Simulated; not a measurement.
# Mg2SnInNi4, r2SCAN: a self-consistent calculation at fixed positions

Program: an electronic-structure code (development build), plane waves with its own PAW datasets. The cell is a crystal's, with a point defect. It was generated, and needn't be a real material.

## Input

Lengths are in Å, energies in eV and positions fractional. Keys for the starting density, mixing and convergence are left out.

```yaml
crystal:
  lattice:
    - [-3.046094, 6.090662, 3.051638]
    - [3.027926, -0.002973, 3.039415]
    - [3.037999, 3.047807, -0.013046]
  atoms:
    - { symbol: Mg, position: [0.206526, 0.670731, 0.549843] }
    - { symbol: Mg, position: [0.751535, 0.275894, 0.568517] }
    - { symbol: Sn, position: [0.056649, 0.99305, 0.929284] }
    - { symbol: In, position: [0.464676, 0.556268, 0.986145] }
    - { symbol: Ni, position: [0.075105, 0.354317, 0.246125] }
    - { symbol: Ni, position: [0.644233, 0.958861, 0.250573] }
    - { symbol: Ni, position: [0.411066, 0.109185, 0.739] }
    - { symbol: Ni, position: [0.877685, 0.595449, 0.731891] }
kpoints:
  mp_grid: { grid: [3, 5, 5], shift: [0.0, 0.5, 0.0] }
magnetization:
  spin_polarized: false
scf:
  occupations: { method: fermi_dirac, width: 0.0138 }
  lower_state_search: "off"
hamiltonian:
  pseudopotentials: { kind: paw }
  xc: r2scan
basis:
  ecutwfc: 500
```

## Result

- Free energy: -38883.0529 eV per cell, -4860.3816 eV per atom (its zero depends on the PAW datasets)
- Energy extrapolated to zero smearing: -38883.0521 eV per cell
- Valence electrons: 119
- k-points at the start of the run: 38
- Spin: not polarised

Electrons near each atom are the smooth valence density's integral over a sphere (radii in Å: Mg 1.40, Sn 1.40, In 1.40, Ni 1.38). The spheres may overlap, only waves up to 11 Å⁻¹ are summed, and the values aren't ionic charges.

| Atom | Electrons |
|---|---|
| Mg 1 | 9.47 |
| Mg 2 | 9.59 |
| Sn 3 | 12.67 |
| In 4 | 11.86 |
| Ni 5 | 17.97 |
| Ni 6 | 17.55 |
| Ni 7 | 18.00 |
| Ni 8 | 17.72 |

Long-wave Fourier components of the smooth valence density, as its integral over the cell times exp(-iG·r), in electrons:

| h k l | d, Å | Re | Im |
|---|---|---|---|
| 1 0 0 | 7.040 | 5.42 | 1.95 |
| 1 0 1 | 3.679 | 0.59 | -8.04 |
| 0 1 0 | 3.672 | 0.78 | -6.45 |
| 0 1 1 | 3.659 | -0.97 | -1.02 |
| 0 0 1 | 3.526 | 0.37 | 10.2 |
| 2 0 0 | 3.520 | 12.7 | -4.46 |
| 1 -1 0 | 3.510 | -15.5 | 1.23 |
| 1 1 1 | 3.506 | 10.2 | -2.19 |
| 1 1 0 | 3.049 | -23.1 | 2.03 |
| 2 0 1 | 3.047 | -22.8 | -0.73 |
| 1 -1 -1 | 3.038 | -26.7 | 3.96 |
| 1 0 -1 | 2.802 | -4.99 | -2.46 |
| 2 1 1 | 2.791 | -16.1 | 14.6 |
| 2 -1 0 | 2.790 | 2.74 | -7.52 |

This state isn't known to be the ground state.
